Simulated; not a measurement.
# TmS2Er, PBE: a self-consistent calculation at fixed positions

Program: an electronic-structure code (development build), plane waves with its own PAW datasets. The cell is a known structure type with other elements put in, then strained and with its atoms displaced. It was generated, and needn't be a real material.

## Input

Lengths are in Å, energies in eV and positions fractional. Keys for the starting density, mixing and convergence are left out.

```yaml
crystal:
  lattice:
    - [3.996429, -0.012606, 0.014034]
    - [-1.97824, 1.162959, 6.7286]
    - [-1.987297, -3.456599, -0.008231]
  atoms:
    - { symbol: Tm, position: [0.006183, 0.975987, 0.042382], spin: 2.0 }
    - { symbol: S, position: [0.522193, 0.760601, 0.297953] }
    - { symbol: S, position: [0.474962, 0.211344, 0.79648] }
    - { symbol: Er, position: [0.962322, 0.481743, 0.464761], spin: 3.0 }
kpoints:
  mp_grid: { grid: [6, 3, 5], shift: [0.5, 0.5, 0.5] }
magnetization:
  spin_polarized: true
scf:
  occupations: { method: fermi_dirac }
hamiltonian:
  pseudopotentials: { kind: paw }
  xc: pbe
basis:
  ecutwfc: 420
```

## Result

- Free energy: -26811.1871 eV per cell, -6702.7968 eV per atom (its zero depends on the PAW datasets)
- Energy extrapolated to zero smearing: -26810.9986 eV per cell
- Valence electrons: 57
- k-points at the start of the run: 45
- Spin: collinear
- Total spin moment of the cell: about 3.4 μB

Electrons near each atom are the smooth valence density's integral over a sphere (radii in Å: Tm 1.40, S 1.32, Er 1.40). The spheres may overlap, only waves up to 11 Å⁻¹ are summed, and the values aren't ionic charges. The spin moments are the program's own, from other spheres that don't overlap.

| Atom | Electrons | Spin moment, μB |
|---|---|---|
| Tm 1 | 20.90 | 1.21 |
| S 2 | 5.43 | 0.00 |
| S 3 | 5.41 | 0.00 |
| Er 4 | 19.91 | 2.31 |

Long-wave Fourier components of the smooth valence density, as its integral over the cell times exp(-iG·r), in electrons:

| h k l | d, Å | Re | Im |
|---|---|---|---|
| 0 1 0 | 6.735 | 2.60 | 1.01 |
| 1 -1 0 | 3.417 | 1.01 | -5.12 |
| 0 0 1 | 3.413 | 1.00 | -7.90 |
| 1 0 -1 | 3.406 | -0.11 | 3.30 |
| 0 2 0 | 3.368 | 25.2 | 7.47 |
| 1 0 0 | 3.288 | 25.4 | 2.92 |
| 0 1 -1 | 3.276 | 24.7 | 2.77 |
| 1 -1 -1 | 3.260 | 25.7 | -1.61 |
| 1 1 -1 | 2.859 | 32.6 | 9.30 |
| 0 1 1 | 2.855 | 33.3 | 1.87 |
| 1 -2 0 | 2.853 | 33.3 | -5.83 |
| 1 1 0 | 2.640 | 0.79 | -3.09 |
| 0 2 -1 | 2.630 | -2.11 | 7.20 |
| 1 -2 -1 | 2.616 | 0.91 | 1.66 |

This state isn't known to be the ground state. An open f shell has many self-consistent states, and a run often ends in a higher one.
